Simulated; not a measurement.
# Al4Cl8, PBE: a self-consistent calculation at fixed positions

Program: an electronic-structure code (development build), plane waves with its own PAW datasets. The cell is a known structure type with other elements put in, at an estimated volume. It was generated, and needn't be a real material.

## Input

Lengths are in Å, energies in eV and positions fractional. Keys for the starting density, mixing and convergence are left out.

```yaml
crystal:
  lattice:
    - [7.067067, 0.0, 0.0]
    - [0.0, 8.445854, 0.0]
    - [0.0, 0.0, 4.244008]
  atoms:
    - { symbol: Al, position: [0.2504, 0.118, 0.25] }
    - { symbol: Al, position: [0.7496, 0.882, 0.75] }
    - { symbol: Al, position: [0.7504, 0.382, 0.25] }
    - { symbol: Al, position: [0.2496, 0.618, 0.75] }
    - { symbol: Cl, position: [0.356, 0.431, 0.25] }
    - { symbol: Cl, position: [0.644, 0.569, 0.75] }
    - { symbol: Cl, position: [0.856, 0.069, 0.25] }
    - { symbol: Cl, position: [0.144, 0.931, 0.75] }
    - { symbol: Cl, position: [0.027, 0.329, 0.75] }
    - { symbol: Cl, position: [0.973, 0.671, 0.25] }
    - { symbol: Cl, position: [0.527, 0.171, 0.75] }
    - { symbol: Cl, position: [0.473, 0.829, 0.25] }
kpoints:
  mp_grid: { grid: [3, 2, 4], shift: [0.0, 0.5, 0.5] }
magnetization:
  spin_polarized: false
scf:
  occupations: { method: cold, width: 0.0149 }
  lower_state_search: "off"
hamiltonian:
  pseudopotentials: { kind: paw }
  xc: pbe
basis:
  ecutwfc: 420
```

## Result

- Free energy: -10792.6591 eV per cell, -899.3883 eV per atom (its zero depends on the PAW datasets)
- Energy extrapolated to zero smearing: -10792.6586 eV per cell
- Valence electrons: 68
- k-points at the start of the run: 4
- Spin: not polarised

Electrons near each atom are the smooth valence density's integral over a sphere (radii in Å: Al 1.40, Cl 1.28). The spheres may overlap, only waves up to 11 Å⁻¹ are summed, and the values aren't ionic charges.

| Atom | Electrons |
|---|---|
| Al 1 | 1.49 |
| Al 2 | 1.49 |
| Al 3 | 1.49 |
| Al 4 | 1.49 |
| Cl 5 | 6.18 |
| Cl 6 | 6.18 |
| Cl 7 | 6.18 |
| Cl 8 | 6.18 |
| Cl 9 | 6.16 |
| Cl 10 | 6.16 |
| Cl 11 | 6.16 |
| Cl 12 | 6.16 |

Long-wave Fourier components of the smooth valence density, as its integral over the cell times exp(-iG·r), in electrons:

| h k l | d, Å | Re | Im |
|---|---|---|---|
| 1 1 0 | 5.420 | 1.97 | 0.00 |
| 1 -1 0 | 5.420 | 1.97 | 0.00 |
| 0 2 0 | 4.223 | 2.28 | 0.00 |
| 0 1 1 | 3.792 | 6.19 | 0.00 |
| 0 1 -1 | 3.792 | -6.19 | 0.00 |
| 1 2 0 | 3.625 | 9.93 | 0.00 |
| 1 -2 0 | 3.625 | -9.93 | 0.00 |
| 2 0 0 | 3.534 | 9.33 | 0.00 |
| 1 1 1 | 3.341 | 8.44 | 0.00 |
| 1 1 -1 | 3.341 | -8.44 | 0.00 |
| 1 -1 1 | 3.341 | 8.44 | 0.00 |
| 1 -1 -1 | 3.341 | -8.44 | 0.00 |
| 2 1 0 | 3.260 | 1.78 | 0.00 |
| 2 -1 0 | 3.260 | -1.78 | 0.00 |

This state isn't known to be the ground state.
